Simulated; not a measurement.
# P4Bi2ISm, a composed functional: a self-consistent calculation at fixed positions

Program: an electronic-structure code (development build), plane waves with its own PAW datasets. The cell is a known structure type with other elements put in, at an estimated volume. It was generated, and needn't be a real material.

## Input

Lengths are in Å, energies in eV and positions fractional. Keys for the starting density, mixing and convergence are left out.

```yaml
crystal:
  lattice:
    - [4.149653, 0.0, 0.0]
    - [0.0, 4.149653, 0.0]
    - [0.0, 0.0, 10.192766]
  atoms:
    - { symbol: P, position: [0.0, 0.5, 0.1395] }
    - { symbol: P, position: [0.5, 0.0, 0.1395] }
    - { symbol: P, position: [0.0, 0.5, 0.8605] }
    - { symbol: P, position: [0.5, 0.0, 0.8605] }
    - { symbol: Bi, position: [0.5, 0.5, 0.258] }
    - { symbol: Bi, position: [0.5, 0.5, 0.742] }
    - { symbol: I, position: [0.0, 0.0, 0.5] }
    - { symbol: Sm, position: [0.0, 0.0, 0.0] }
kpoints:
  mp_grid: { grid: [4, 4, 2], shift: [0.0, 0.0, 0.5] }
magnetization:
  spin_polarized: false
scf:
  occupations: { method: fermi_dirac }
  lower_state_search: "off"
hamiltonian:
  pseudopotentials: { kind: paw }
  xc: { exchange: pbe, correlation: lyp }
basis:
  ecutwfc: 420
```

## Result

- Free energy: -43521.6432 eV per cell, -5440.2054 eV per atom (its zero depends on the PAW datasets)
- Energy extrapolated to zero smearing: -43521.4202 eV per cell
- Valence electrons: 83
- k-points at the start of the run: 6
- Spin: not polarised

Electrons near each atom are the smooth valence density's integral over a sphere (radii in Å: P 1.39, Bi 1.40, I 1.40, Sm 1.40). The spheres may overlap, only waves up to 11 Å⁻¹ are summed, and the values aren't ionic charges.

| Atom | Electrons |
|---|---|
| P 1 | 5.10 |
| P 2 | 5.10 |
| P 3 | 5.10 |
| P 4 | 5.10 |
| Bi 5 | 13.21 |
| Bi 6 | 13.21 |
| I 7 | 15.09 |
| Sm 8 | 14.59 |

Long-wave Fourier components of the smooth valence density, as its integral over the cell times exp(-iG·r), in electrons:

| h k l | d, Å | Re | Im |
|---|---|---|---|
| 0 0 1 | 10.193 | 9.13 | 0.00 |
| 0 0 2 | 5.096 | 1.02 | 0.00 |
| 0 1 0 | 4.150 | 3.49 | 0.00 |
| 1 0 0 | 4.150 | 3.49 | 0.00 |
| 0 1 1 | 3.843 | -0.37 | 0.00 |
| 0 1 -1 | 3.843 | -0.37 | 0.00 |
| 1 0 1 | 3.843 | -0.37 | 0.00 |
| 1 0 -1 | 3.843 | -0.37 | 0.00 |
| 0 0 3 | 3.398 | -6.94 | 0.00 |
| 0 1 2 | 3.218 | 36.9 | 0.00 |
| 0 1 -2 | 3.218 | 36.9 | 0.00 |
| 1 0 2 | 3.218 | 36.9 | 0.00 |
| 1 0 -2 | 3.218 | 36.9 | 0.00 |
| 1 1 0 | 2.934 | 26.7 | 0.00 |

This state isn't known to be the ground state.
